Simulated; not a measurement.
# Se4Y4F4, r2SCAN: a self-consistent calculation at fixed positions

Program: an electronic-structure code (development build), plane waves with its own PAW datasets. The cell is strained, with displaced atoms. It was generated, and needn't be a real material.

## Input

Lengths are in Å, energies in eV and positions fractional. Keys for the starting density, mixing and convergence are left out.

```yaml
crystal:
  lattice:
    - [9.781108, -0.021072, -0.065643]
    - [-0.013423, 6.592377, -0.160884]
    - [-0.02702, -0.10396, 4.200684]
  atoms:
    - { symbol: Se, position: [0.422454, 0.229604, 0.219052] }
    - { symbol: Se, position: [0.573414, 0.766805, 0.739858] }
    - { symbol: Se, position: [0.917934, 0.275811, 0.243249] }
    - { symbol: Se, position: [0.087101, 0.751957, 0.718504] }
    - { symbol: "Y", position: [0.154029, 0.060055, 0.208618] }
    - { symbol: "Y", position: [0.84319, 0.008648, 0.745926] }
    - { symbol: "Y", position: [0.682332, 0.491134, 0.268205] }
    - { symbol: "Y", position: [0.343827, 0.52799, 0.751235] }
    - { symbol: F, position: [0.472706, 0.103676, 0.755186] }
    - { symbol: F, position: [0.507386, 0.906234, 0.235501] }
    - { symbol: F, position: [0.977161, 0.419115, 0.780896] }
    - { symbol: F, position: [0.037102, 0.581571, 0.263769] }
kpoints:
  mp_grid: { grid: [2, 3, 4], shift: [0.5, 0.5, 0.0] }
magnetization:
  spin_polarized: false
scf:
  occupations: { method: fermi_dirac }
  lower_state_search: "off"
hamiltonian:
  pseudopotentials: { kind: paw }
  xc: r2scan
basis:
  ecutwfc: 500
```

## Result

- Free energy: -40594.4567 eV per cell, -3382.8714 eV per atom (its zero depends on the PAW datasets)
- Energy extrapolated to zero smearing: -40594.4238 eV per cell
- Valence electrons: 136
- k-points at the start of the run: 12
- Spin: not polarised

Electrons near each atom are the smooth valence density's integral over a sphere (radii in Å: Se 1.40, Y 1.40, F 0.96). The spheres may overlap, only waves up to 11 Å⁻¹ are summed, and the values aren't ionic charges.

| Atom | Electrons |
|---|---|
| Se 1 | 15.05 |
| Se 2 | 15.03 |
| Se 3 | 15.21 |
| Se 4 | 15.03 |
| Y 5 | 8.76 |
| Y 6 | 8.75 |
| Y 7 | 8.75 |
| Y 8 | 8.72 |
| F 9 | 6.70 |
| F 10 | 6.69 |
| F 11 | 6.69 |
| F 12 | 6.70 |

Long-wave Fourier components of the smooth valence density, as its integral over the cell times exp(-iG·r), in electrons:

| h k l | d, Å | Re | Im |
|---|---|---|---|
| 1 0 0 | 9.780 | 0.50 | -1.38 |
| 0 1 0 | 6.586 | -0.05 | -2.79 |
| 1 -1 0 | 5.475 | -10.9 | 0.87 |
| 1 1 0 | 5.451 | -8.44 | -4.36 |
| 2 0 0 | 4.890 | 40.2 | 1.74 |
| 0 0 1 | 4.197 | 1.98 | 0.12 |
| 2 -1 0 | 3.935 | -40.7 | -0.86 |
| 2 1 0 | 3.917 | 45.7 | 0.28 |
| 1 0 -1 | 3.875 | -2.91 | -0.31 |
| 1 0 1 | 3.838 | -0.90 | -3.51 |
| 0 1 -1 | 3.621 | 40.7 | -9.51 |
| 0 1 1 | 3.463 | -35.5 | -4.63 |
| 1 1 -1 | 3.405 | 16.3 | -7.58 |
| 1 -1 1 | 3.386 | -16.2 | 0.97 |

This state isn't known to be the ground state.
